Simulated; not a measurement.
# SnB2O5Mg, BLYP: a self-consistent calculation at fixed positions

Program: an electronic-structure code (development build), plane waves with its own PAW datasets. The cell is a crystal's, with a point defect. It was generated, and needn't be a real material.

## Input

Lengths are in Å, energies in eV and positions fractional. Keys for the starting density, mixing and convergence are left out.

```yaml
crystal:
  lattice:
    - [2.343762, 4.132984, 0.067197]
    - [-2.313594, 4.115567, 0.055639]
    - [-2.31143, 1.441029, 4.963677]
  atoms:
    - { symbol: Sn, position: [0.543081, 0.924141, 0.508302] }
    - { symbol: B, position: [0.303162, 0.474008, 0.787762] }
    - { symbol: B, position: [0.760535, 0.550497, 0.179573] }
    - { symbol: O, position: [0.525614, 0.261999, 0.735125] }
    - { symbol: O, position: [0.250196, 0.758353, 0.767599] }
    - { symbol: O, position: [0.013153, 0.479454, 0.744086] }
    - { symbol: O, position: [0.818163, 0.150748, 0.291571] }
    - { symbol: O, position: [0.049443, 0.512055, 0.24152] }
    - { symbol: Mg, position: [0.041052, 0.963081, 0.036252] }
kpoints:
  mp_grid: { grid: [5, 5, 4], shift: [0.0, 0.5, 0.0] }
magnetization:
  spin_polarized: false
scf:
  occupations: { method: fermi_dirac, width: 0.0569 }
  lower_state_search: "off"
hamiltonian:
  pseudopotentials: { kind: paw }
  xc: blyp
basis:
  ecutwfc: 420
```

## Result

- Free energy: -11127.6387 eV per cell, -1236.4043 eV per atom (its zero depends on the PAW datasets)
- Energy extrapolated to zero smearing: -11127.6380 eV per cell
- Valence electrons: 60
- k-points at the start of the run: 51
- Spin: not polarised

Electrons near each atom are the smooth valence density's integral over a sphere (radii in Å: Sn 1.40, B 1.15, O 0.95, Mg 1.40). The spheres may overlap, only waves up to 11 Å⁻¹ are summed, and the values aren't ionic charges.

| Atom | Electrons |
|---|---|
| Sn 1 | 12.23 |
| B 2 | 7.45 |
| B 3 | 3.85 |
| O 4 | 6.09 |
| O 5 | 6.11 |
| O 6 | 5.92 |
| O 7 | 5.75 |
| O 8 | 5.93 |
| Mg 9 | 9.52 |

Long-wave Fourier components of the smooth valence density, as its integral over the cell times exp(-iG·r), in electrons:

| h k l | d, Å | Re | Im |
|---|---|---|---|
| 0 0 1 | 4.947 | -2.57 | 4.45 |
| 1 0 0 | 3.942 | 4.80 | -0.94 |
| 1 1 0 | 3.942 | -0.47 | 5.27 |
| 0 1 1 | 3.911 | -4.91 | -4.85 |
| 1 1 1 | 3.651 | 11.1 | 0.56 |
| 1 0 -1 | 3.539 | 6.19 | 3.32 |
| 0 1 0 | 3.534 | 5.52 | 1.96 |
| 1 0 1 | 2.768 | 21.5 | -13.0 |
| 0 1 2 | 2.748 | 21.8 | 6.81 |
| 1 1 -1 | 2.718 | 16.2 | 1.10 |
| 0 0 2 | 2.474 | -7.83 | -2.43 |
| 1 1 2 | 2.444 | -1.74 | -5.90 |
| 0 1 -1 | 2.381 | 0.72 | 3.67 |
| 1 0 -2 | 2.376 | -4.91 | 3.53 |

This state isn't known to be the ground state.
